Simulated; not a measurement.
# Mn2Sn2Sr2, r2SCAN: a self-consistent calculation at fixed positions

Program: an electronic-structure code (development build), plane waves with its own PAW datasets. The cell is strained, with displaced atoms. It was generated, and needn't be a real material.

## Input

Lengths are in Å, energies in eV and positions fractional. Keys for the starting density, mixing and convergence are left out.

```yaml
crystal:
  lattice:
    - [4.662664, -0.063848, -0.011749]
    - [-0.063848, 4.652112, 0.001034]
    - [-0.019527, 0.001718, 7.713104]
  atoms:
    - { symbol: Mn, position: [0.033589, 0.00096, 0.989233] }
    - { symbol: Mn, position: [0.422398, 0.513029, 0.958358] }
    - { symbol: Sn, position: [0.977629, 0.553694, 0.663978] }
    - { symbol: Sn, position: [0.536418, 0.92543, 0.311997] }
    - { symbol: Sr, position: [0.962207, 0.539959, 0.168327] }
    - { symbol: Sr, position: [0.518635, 0.01916, 0.777715] }
kpoints:
  mp_grid: { grid: [4, 4, 3], shift: [0.0, 0.5, 0.0] }
magnetization:
  spin_polarized: false
scf:
  occupations: { method: fermi_dirac }
  lower_state_search: "off"
hamiltonian:
  pseudopotentials: { kind: paw }
  xc: r2scan
basis:
  ecutwfc: 500
```

## Result

- Free energy: -26987.5305 eV per cell, -4497.9218 eV per atom (its zero depends on the PAW datasets)
- Energy extrapolated to zero smearing: -26987.3437 eV per cell
- Valence electrons: 78
- k-points at the start of the run: 24
- Spin: not polarised

Electrons near each atom are the smooth valence density's integral over a sphere (radii in Å: Mn 1.40, Sn 1.40, Sr 1.40). The spheres may overlap, only waves up to 11 Å⁻¹ are summed, and the values aren't ionic charges.

| Atom | Electrons |
|---|---|
| Mn 1 | 14.24 |
| Mn 2 | 14.24 |
| Sn 3 | 12.11 |
| Sn 4 | 12.11 |
| Sr 5 | 8.29 |
| Sr 6 | 8.24 |

Long-wave Fourier components of the smooth valence density, as its integral over the cell times exp(-iG·r), in electrons:

| h k l | d, Å | Re | Im |
|---|---|---|---|
| 0 0 1 | 7.713 | 22.1 | 4.73 |
| 1 0 0 | 4.661 | 1.24 | -2.23 |
| 0 1 0 | 4.651 | -0.35 | 10.4 |
| 1 0 -1 | 3.998 | -1.15 | -13.2 |
| 0 1 1 | 3.983 | 3.18 | -9.40 |
| 0 1 -1 | 3.982 | -3.08 | 5.66 |
| 1 0 1 | 3.981 | 5.01 | -4.32 |
| 0 0 2 | 3.857 | 1.76 | 2.72 |
| 1 -1 0 | 3.338 | -4.19 | 2.90 |
| 1 1 0 | 3.248 | -6.17 | 2.83 |
| 1 -1 -1 | 3.068 | 17.2 | 0.70 |
| 1 -1 1 | 3.059 | 27.0 | 3.72 |
| 1 1 -1 | 2.997 | 28.4 | -1.34 |
| 1 1 1 | 2.990 | 18.3 | 5.10 |

This state isn't known to be the ground state.
